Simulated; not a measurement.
# Te4Ga2I2, r2SCAN: a self-consistent calculation at fixed positions

Program: an electronic-structure code (development build), plane waves with its own PAW datasets. The cell is a known structure type with other elements put in, then strained and with its atoms displaced. It was generated, and needn't be a real material.

## Input

Lengths are in Å, energies in eV and positions fractional. Keys for the starting density, mixing and convergence are left out.

```yaml
crystal:
  lattice:
    - [4.090836, 0.010522, 0.000683]
    - [0.032631, 12.711791, -0.022355]
    - [0.000798, -0.008426, 4.798077]
  atoms:
    - { symbol: Te, position: [0.428731, 0.081329, 0.213108] }
    - { symbol: Te, position: [0.501238, 0.412435, 0.208455] }
    - { symbol: Te, position: [0.480929, 0.908163, 0.772492] }
    - { symbol: Te, position: [0.475863, 0.569722, 0.765106] }
    - { symbol: Ga, position: [0.02952, 0.998552, 0.517899] }
    - { symbol: Ga, position: [0.995548, 0.513832, 0.497524] }
    - { symbol: I, position: [0.042097, 0.243704, 0.723482] }
    - { symbol: I, position: [0.010628, 0.753693, 0.247068] }
kpoints:
  mp_grid: { grid: [5, 2, 4], shift: [0.5, 0.5, 0.5] }
magnetization:
  spin_polarized: false
scf:
  occupations: { method: cold, width: 0.0205 }
  lower_state_search: "off"
hamiltonian:
  pseudopotentials: { kind: paw }
  xc: r2scan
basis:
  ecutwfc: 500
```

## Result

- Free energy: -50614.7563 eV per cell, -6326.8445 eV per atom (its zero depends on the PAW datasets)
- Energy extrapolated to zero smearing: -50614.7558 eV per cell
- Valence electrons: 124
- k-points at the start of the run: 20
- Spin: not polarised

Electrons near each atom are the smooth valence density's integral over a sphere (radii in Å: Te 1.40, Ga 1.40, I 1.40). The spheres may overlap, only waves up to 11 Å⁻¹ are summed, and the values aren't ionic charges.

| Atom | Electrons |
|---|---|
| Te 1 | 14.09 |
| Te 2 | 14.02 |
| Te 3 | 14.07 |
| Te 4 | 14.17 |
| Ga 5 | 12.05 |
| Ga 6 | 12.04 |
| I 7 | 15.03 |
| I 8 | 15.04 |

Long-wave Fourier components of the smooth valence density, as its integral over the cell times exp(-iG·r), in electrons:

| h k l | d, Å | Re | Im |
|---|---|---|---|
| 0 1 0 | 12.712 | 0.35 | 0.56 |
| 0 2 0 | 6.356 | 21.3 | 0.24 |
| 0 0 1 | 4.798 | -14.6 | 1.40 |
| 0 1 -1 | 4.494 | -2.37 | -0.59 |
| 0 1 1 | 4.484 | 2.55 | 0.21 |
| 0 3 0 | 4.237 | -5.55 | 2.39 |
| 1 0 0 | 4.091 | -0.10 | -13.8 |
| 1 1 0 | 3.900 | -1.18 | -4.86 |
| 1 -1 0 | 3.888 | 5.33 | -7.63 |
| 0 2 -1 | 3.836 | -14.6 | 0.56 |
| 0 2 1 | 3.823 | -14.2 | 4.88 |
| 1 2 0 | 3.448 | -27.7 | -6.34 |
| 1 -2 0 | 3.432 | -19.4 | 2.94 |
| 0 3 -1 | 3.182 | 59.0 | -2.67 |

This state isn't known to be the ground state.
